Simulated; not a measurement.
# Sb2Na2Ti2O, r2SCAN +U: a self-consistent calculation at fixed positions

Program: an electronic-structure code (development build), plane waves with its own PAW datasets. The cell is strained, with displaced atoms. It was generated, and needn't be a real material.

## Input

Lengths are in Å, energies in eV and positions fractional. Keys for the starting density, mixing and convergence are left out.

```yaml
crystal:
  lattice:
    - [-0.021927, 4.274233, 0.201214]
    - [4.273975, -0.021927, -0.004552]
    - [2.1351, 1.724996, -7.994599]
  atoms:
    - { symbol: Sb, position: [0.115607, 0.118612, 0.766707] }
    - { symbol: Sb, position: [0.856636, 0.877694, 0.235344] }
    - { symbol: Na, position: [0.333995, 0.327022, 0.350357] }
    - { symbol: Na, position: [0.679305, 0.704046, 0.632586] }
    - { symbol: Ti, position: [0.504607, 0.005883, 0.991349] }
    - { symbol: Ti, position: [0.998835, 0.503154, 0.016522] }
    - { symbol: O, position: [0.476782, 0.547798, 0.998174] }
kpoints:
  mp_grid: { grid: [4, 4, 3], shift: [0.5, 0.5, 0.0] }
magnetization:
  spin_polarized: true
scf:
  occupations: { method: fermi_dirac, width: 0.0363 }
hamiltonian:
  pseudopotentials: { kind: paw }
  xc: r2scan
  hubbard:
    projectors: all-electron-ortho-atomic
    sites: [{ species: Ti, l: d, u_eff: 4.95 }]
basis:
  ecutwfc: 500
```

## Result

- Free energy: -21551.3880 eV per cell, -3078.7697 eV per atom (its zero depends on the PAW datasets)
- Energy extrapolated to zero smearing: -21551.3863 eV per cell
- Valence electrons: 78
- k-points at the start of the run: 24
- Spin: collinear
- Total spin moment of the cell: about 2.1 μB

Electrons near each atom are the smooth valence density's integral over a sphere (radii in Å: Sb 1.40, Na 1.40, Ti 1.40, O 0.95). The spheres may overlap, only waves up to 11 Å⁻¹ are summed, and the values aren't ionic charges. The spin moments are the program's own, from other spheres that don't overlap.

| Atom | Electrons | Spin moment, μB |
|---|---|---|
| Sb 1 | 13.35 | -0.12 |
| Sb 2 | 13.40 | -0.11 |
| Na 3 | 8.27 | -0.01 |
| Na 4 | 8.25 | -0.01 |
| Ti 5 | 10.99 | 0.75 |
| Ti 6 | 10.90 | 0.95 |
| O 7 | 5.79 | -0.08 |

Long-wave Fourier components of the smooth valence density, as its integral over the cell times exp(-iG·r), in electrons:

| h k l | d, Å | Re | Im |
|---|---|---|---|
| 0 0 1 | 8.065 | 19.7 | -1.06 |
| 1 0 0 | 4.219 | 3.49 | 1.24 |
| 0 1 1 | 4.133 | 4.93 | 3.15 |
| 0 1 0 | 4.130 | 5.80 | 2.14 |
| 0 0 2 | 4.033 | -2.30 | -0.78 |
| 1 0 1 | 4.023 | 6.59 | -0.55 |
| 1 0 -1 | 3.507 | -4.30 | -1.64 |
| 0 1 2 | 3.348 | -2.04 | 3.82 |
| 0 1 -1 | 3.343 | -3.34 | -2.08 |
| 1 0 2 | 3.192 | -1.44 | -2.81 |
| 1 -1 0 | 3.032 | 20.7 | 3.86 |
| 1 1 1 | 3.002 | 21.0 | 0.78 |
| 1 -1 -1 | 2.906 | -16.6 | 1.37 |
| 1 1 0 | 2.877 | -18.0 | 1.04 |

This state isn't known to be the ground state.
